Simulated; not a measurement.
# Er4Co2Si4, a composed functional: a self-consistent calculation at fixed positions

Program: an electronic-structure code (development build), plane waves with its own PAW datasets. The cell matches entry 1532883 of the Crystallography Open Database, at 1.039 times its volume per atom.

## Input

Lengths are in Å, energies in eV and positions fractional. Keys for the starting density, mixing and convergence are left out.

```yaml
crystal:
  lattice:
    - [0.0, 4.166382, 0.0]
    - [5.207977, -2.083191, 0.0]
    - [-0.408678, 2.083191, -8.78429]
  atoms:
    - { symbol: Er, position: [0.00122, 0.6746, 0.67216] }
    - { symbol: Er, position: [0.99878, 0.3254, 0.32784] }
    - { symbol: Co, position: [0.2732, 0.9175, 0.3711] }
    - { symbol: Co, position: [0.7268, 0.0825, 0.6289] }
    - { symbol: Si, position: [0.4911, 0.8594, 0.8772] }
    - { symbol: Si, position: [0.5089, 0.1406, 0.1228] }
    - { symbol: Si, position: [0.3535, 0.272, 0.565] }
    - { symbol: Si, position: [0.6465, 0.728, 0.435] }
    - { symbol: Er, position: [0.18766, 0.26765, 0.89233] }
    - { symbol: Er, position: [0.81234, 0.73235, 0.10767] }
kpoints:
  mp_grid: { grid: [5, 4, 2], shift: [0.0, 0.0, 0.0] }
magnetization:
  spin_polarized: false
scf:
  occupations: { method: fermi_dirac }
  lower_state_search: standard
hamiltonian:
  pseudopotentials: { kind: paw }
  xc: { exchange: r2scan, correlation: pbesol }
basis:
  ecutwfc: 500
```

## Result

- Free energy: -61274.8310 eV per cell, -6127.4831 eV per atom (its zero depends on the PAW datasets)
- Energy extrapolated to zero smearing: -61274.0735 eV per cell
- Valence electrons: 138
- k-points at the start of the run: 22
- Spin: not polarised

Electrons near each atom are the smooth valence density's integral over a sphere (radii in Å: Er 1.40, Co 1.39, Si 1.40). The spheres may overlap, only waves up to 11 Å⁻¹ are summed, and the values aren't ionic charges.

| Atom | Electrons |
|---|---|
| Er 1 | 20.02 |
| Er 2 | 20.02 |
| Co 3 | 16.82 |
| Co 4 | 16.82 |
| Si 5 | 3.50 |
| Si 6 | 3.50 |
| Si 7 | 3.55 |
| Si 8 | 3.55 |
| Er 9 | 20.00 |
| Er 10 | 20.00 |

Long-wave Fourier components of the smooth valence density, as its integral over the cell times exp(-iG·r), in electrons:

| h k l | d, Å | Re | Im |
|---|---|---|---|
| 0 0 1 | 8.784 | -11.2 | 0.00 |
| 0 1 0 | 5.202 | 8.23 | 0.00 |
| 0 1 -1 | 4.570 | -14.4 | 0.00 |
| 0 0 2 | 4.392 | -10.4 | 0.00 |
| 0 1 1 | 4.388 | -6.25 | 0.00 |
| 1 0 0 | 3.791 | 35.7 | 0.00 |
| 1 -1 1 | 3.791 | 35.7 | 0.00 |
| 1 0 1 | 3.764 | -2.93 | 0.00 |
| 1 -1 0 | 3.764 | -2.93 | 0.00 |
| 0 1 -2 | 3.436 | -29.8 | 0.00 |
| 0 1 2 | 3.282 | 40.6 | 0.00 |
| 1 0 -1 | 3.253 | -3.12 | 0.00 |
| 1 -1 2 | 3.253 | -3.12 | 0.00 |
| 1 0 2 | 3.202 | 36.4 | 0.00 |

This state isn't known to be the ground state.
